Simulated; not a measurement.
# CsF6In, r2SCAN: a self-consistent calculation at fixed positions

Program: an electronic-structure code (development build), plane waves with its own PAW datasets. The cell is a known structure type with other elements put in, at an estimated volume. It was generated, and needn't be a real material.

## Input

Lengths are in Å, energies in eV and positions fractional. Keys for the starting density, mixing and convergence are left out.

```yaml
crystal:
  lattice:
    - [3.950666, 2.280914, 2.74803]
    - [-3.950666, 2.280914, 2.74803]
    - [0.0, -4.561839, 2.74803]
  atoms:
    - { symbol: Cs, position: [0.5, 0.5, 0.5] }
    - { symbol: F, position: [0.716, 0.789, 0.103] }
    - { symbol: F, position: [0.103, 0.716, 0.789] }
    - { symbol: F, position: [0.789, 0.103, 0.716] }
    - { symbol: F, position: [0.284, 0.211, 0.897] }
    - { symbol: F, position: [0.897, 0.284, 0.211] }
    - { symbol: F, position: [0.211, 0.897, 0.284] }
    - { symbol: In, position: [0.0, 0.0, 0.0] }
kpoints:
  mp_grid: { grid: [4, 4, 4], shift: [0.0, 0.0, 0.0] }
magnetization:
  spin_polarized: false
scf:
  occupations: { method: tetrahedron }
  lower_state_search: "off"
hamiltonian:
  pseudopotentials: { kind: paw }
  xc: r2scan
basis:
  ecutwfc: 500
```

## Result

- Free energy: -16153.5165 eV per cell, -2019.1896 eV per atom (its zero depends on the PAW datasets)
- Valence electrons: 64
- k-points at the start of the run: 14
- Spin: not polarised

Electrons near each atom are the smooth valence density's integral over a sphere (radii in Å: Cs 1.40, F 0.96, In 1.40). The spheres may overlap, only waves up to 11 Å⁻¹ are summed, and the values aren't ionic charges.

| Atom | Electrons |
|---|---|
| Cs 1 | 6.65 |
| F 2 | 6.65 |
| F 3 | 6.65 |
| F 4 | 6.65 |
| F 5 | 6.65 |
| F 6 | 6.65 |
| F 7 | 6.65 |
| In 8 | 12.38 |

Long-wave Fourier components of the smooth valence density, as its integral over the cell times exp(-iG·r), in electrons:

| h k l | d, Å | Re | Im |
|---|---|---|---|
| 0 1 0 | 5.265 | 15.1 | 0.00 |
| 1 0 0 | 5.265 | 15.1 | 0.00 |
| 0 0 1 | 5.265 | 15.1 | 0.00 |
| 0 1 -1 | 3.951 | 10.4 | 0.00 |
| 1 0 -1 | 3.951 | 10.4 | 0.00 |
| 1 -1 0 | 3.951 | 10.4 | 0.00 |
| 0 1 1 | 3.531 | 14.6 | 0.00 |
| 1 1 0 | 3.531 | 14.6 | 0.00 |
| 1 0 1 | 3.531 | 14.6 | 0.00 |
| 1 1 -1 | 3.160 | 11.2 | 0.00 |
| 1 -1 1 | 3.160 | 11.2 | 0.00 |
| 1 -1 -1 | 3.160 | 11.2 | 0.00 |
| 1 1 1 | 2.748 | -19.7 | 0.00 |
| 0 2 0 | 2.633 | -6.51 | 0.00 |

This state isn't known to be the ground state.
